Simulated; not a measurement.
# Se4HgIn2, a composed functional: a self-consistent calculation at fixed positions

Program: an electronic-structure code (development build), plane waves with its own PAW datasets. The cell is strained, with displaced atoms. It was generated, and needn't be a real material.

## Input

Lengths are in Å, energies in eV and positions fractional. Keys for the starting density, mixing and convergence are left out.

```yaml
crystal:
  lattice:
    - [-0.066217, 5.73426, -0.085949]
    - [5.696009, -0.066217, 0.073568]
    - [2.739593, 2.921999, -5.801762]
  atoms:
    - { symbol: Se, position: [0.380495, 0.406766, 0.71774] }
    - { symbol: Se, position: [0.574012, 0.079632, 0.276188] }
    - { symbol: Se, position: [0.900199, 0.865959, 0.751294] }
    - { symbol: Se, position: [0.123658, 0.631076, 0.287469] }
    - { symbol: Hg, position: [0.979683, 0.006798, 0.019472] }
    - { symbol: In, position: [0.766378, 0.295324, 0.48365] }
    - { symbol: In, position: [0.538831, 0.492893, 0.005347] }
kpoints:
  mp_grid: { grid: [3, 2, 2], shift: [0, 0, 0] }
magnetization:
  spin_polarized: false
scf:
  occupations: { method: gaussian, width: 0.0528 }
hamiltonian:
  pseudopotentials: { kind: paw }
  xc: { preset: r2scan0, exx: 0.082 }
basis:
  ecutwfc: 500
```

## Result

The hybrid ran on the mesh above. Its free energy and density were then corrected to a 4×4×3 mesh, by adding the change that an r2SCAN run showed between the two meshes.

- Free energy: -46964.8342 eV per cell, -6709.2620 eV per atom (its zero depends on the PAW datasets)
- Valence electrons: 110
- k-points at the start of the run: 8
- Spin: not polarised

Electrons near each atom are the smooth valence density's integral over a sphere (radii in Å: Se 1.40, Hg 1.40, In 1.40). The spheres may overlap, only waves up to 11 Å⁻¹ are summed, and the values aren't ionic charges.

| Atom | Electrons |
|---|---|
| Se 1 | 15.13 |
| Se 2 | 15.15 |
| Se 3 | 15.16 |
| Se 4 | 15.20 |
| Hg 5 | 18.74 |
| In 6 | 11.63 |
| In 7 | 11.51 |

Long-wave Fourier components of the smooth valence density, as the integral over the cell of the density times exp(-iG·r), in electrons:

| h k l | d, Å | Re | Im |
|---|---|---|---|
| 0 0 1 | 5.792 | 8.82 | -3.22 |
| 1 0 1 | 5.199 | 6.43 | -0.33 |
| 0 1 0 | 5.162 | 3.86 | -4.88 |
| 1 0 0 | 5.077 | 6.17 | 10.0 |
| 0 1 1 | 5.059 | 11.1 | 2.72 |
| 1 -1 0 | 4.086 | 14.3 | -3.45 |
| 1 1 1 | 3.994 | 13.5 | 3.77 |
| 1 -1 1 | 3.402 | 31.7 | 46.1 |
| 1 1 2 | 3.293 | 27.3 | -49.9 |
| 1 1 0 | 3.284 | 26.4 | 40.4 |
| 1 -1 -1 | 3.278 | 31.4 | -42.7 |
| 1 0 2 | 3.247 | 4.38 | 15.4 |
| 0 1 -1 | 3.234 | 10.1 | 12.0 |
| 1 0 -1 | 3.159 | 6.61 | -3.16 |

This state isn't known to be the ground state.
